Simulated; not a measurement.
# Li2Se, a composed functional: a self-consistent calculation at fixed positions

Program: an electronic-structure code (development build), plane waves with its own PAW datasets. The cell is a known structure type with other elements put in, at an estimated volume. It was generated, and needn't be a real material.

## Input

Lengths are in Å, energies in eV and positions fractional. Keys for the starting density, mixing and convergence are left out.

```yaml
crystal:
  lattice:
    - [0.0, 2.942382, 2.942382]
    - [2.942382, 0.0, 2.942382]
    - [2.942382, 2.942382, 0.0]
  atoms:
    - { symbol: Li, position: [0.25, 0.25, 0.25] }
    - { symbol: Li, position: [0.75, 0.75, 0.75] }
    - { symbol: Se, position: [0.0, 0.0, 0.0] }
kpoints:
  mp_grid: { grid: [5, 5, 5], shift: [0.0, 0.0, 0.0] }
magnetization:
  spin_polarized: false
scf:
  occupations: { method: cold, width: 0.0126 }
  lower_state_search: "off"
hamiltonian:
  pseudopotentials: { kind: paw }
  xc: { exchange: { pbe: 0.73, slater: 0.27 }, correlation: pbe }
basis:
  ecutwfc: 420
```

## Result

- Free energy: -5845.6446 eV per cell, -1948.5482 eV per atom (its zero depends on the PAW datasets)
- Energy extrapolated to zero smearing: -5845.6446 eV per cell
- Valence electrons: 22
- k-points at the start of the run: 10
- Spin: not polarised

Electrons near each atom are the smooth valence density's integral over a sphere (radii in Å: Li 1.40, Se 1.40). The spheres may overlap, only waves up to 11 Å⁻¹ are summed, and the values aren't ionic charges.

| Atom | Electrons |
|---|---|
| Li 1 | 2.93 |
| Li 2 | 2.93 |
| Se 3 | 15.17 |

Long-wave Fourier components of the smooth valence density, as its integral over the cell times exp(-iG·r), in electrons:

| h k l | d, Å | Re | Im |
|---|---|---|---|
| 1 1 1 | 3.398 | 11.8 | 0.00 |
| 0 0 1 | 3.398 | 11.8 | 0.00 |
| 0 1 0 | 3.398 | 11.8 | 0.00 |
| 1 0 0 | 3.398 | 11.8 | 0.00 |
| 0 1 1 | 2.942 | 7.13 | 0.00 |
| 1 0 1 | 2.942 | 7.13 | 0.00 |
| 1 1 0 | 2.942 | 7.13 | 0.00 |
| 1 1 2 | 2.081 | 11.1 | 0.00 |
| 1 -1 0 | 2.081 | 11.1 | 0.00 |
| 0 1 -1 | 2.081 | 11.1 | 0.00 |
| 1 0 -1 | 2.081 | 11.1 | 0.00 |
| 1 2 1 | 2.081 | 11.1 | 0.00 |
| 2 1 1 | 2.081 | 11.1 | 0.00 |
| 0 2 1 | 1.774 | 6.78 | 0.00 |

This state isn't known to be the ground state.
